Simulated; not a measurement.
# Pb3Pu, r2SCAN: a self-consistent calculation at fixed positions

Program: an electronic-structure code (development build), plane waves with its own PAW datasets. The cell matches entry 1537741 of the Crystallography Open Database, at 1.032 times its volume per atom.

## Input

Lengths are in Å, energies in eV and positions fractional. Keys for the starting density, mixing and convergence are left out.

```yaml
crystal:
  lattice:
    - [4.859303, 0.0, 0.0]
    - [0.0, 4.859303, 0.0]
    - [0.0, 0.0, 4.859303]
  atoms:
    - { symbol: Pb, position: [0.0, 0.5, 0.5] }
    - { symbol: Pb, position: [0.5, 0.0, 0.5] }
    - { symbol: Pb, position: [0.5, 0.5, 0.0] }
    - { symbol: Pu, position: [0.0, 0.0, 0.0] }
kpoints:
  mp_grid: { grid: [4, 4, 4], shift: [0.0, 0.0, 0.0] }
magnetization:
  spin_polarized: false
scf:
  occupations: { method: fermi_dirac }
  lower_state_search: standard
hamiltonian:
  pseudopotentials: { kind: paw }
  xc: r2scan
basis:
  ecutwfc: 500
```

## Result

- Free energy: -50839.2461 eV per cell, -12709.8115 eV per atom (its zero depends on the PAW datasets)
- Energy extrapolated to zero smearing: -50839.1654 eV per cell
- Valence electrons: 58
- k-points at the start of the run: 10
- Spin: not polarised

Electrons near each atom are the smooth valence density's integral over a sphere (radii in Å: Pb 1.40, Pu 1.40). The spheres may overlap, only waves up to 11 Å⁻¹ are summed, and the values aren't ionic charges.

| Atom | Electrons |
|---|---|
| Pb 1 | 12.08 |
| Pb 2 | 12.08 |
| Pb 3 | 12.08 |
| Pu 4 | 13.18 |

Long-wave Fourier components of the smooth valence density, as the integral over the cell of the density times exp(-iG·r), in electrons:

| h k l | d, Å | Re | Im |
|---|---|---|---|
| 0 0 1 | 4.859 | 0.79 | 0.00 |
| 0 1 0 | 4.859 | 0.79 | 0.00 |
| 1 0 0 | 4.859 | 0.79 | 0.00 |
| 0 1 1 | 3.436 | 0.06 | 0.00 |
| 0 1 -1 | 3.436 | 0.06 | 0.00 |
| 1 0 1 | 3.436 | 0.06 | 0.00 |
| 1 0 -1 | 3.436 | 0.06 | 0.00 |
| 1 1 0 | 3.436 | 0.06 | 0.00 |
| 1 -1 0 | 3.436 | 0.06 | 0.00 |
| 1 1 1 | 2.805 | 27.6 | 0.00 |
| 1 1 -1 | 2.805 | 27.6 | 0.00 |
| 1 -1 1 | 2.805 | 27.6 | 0.00 |
| 1 -1 -1 | 2.805 | 27.6 | 0.00 |
| 0 0 2 | 2.430 | 22.7 | 0.00 |

This state isn't known to be the ground state.
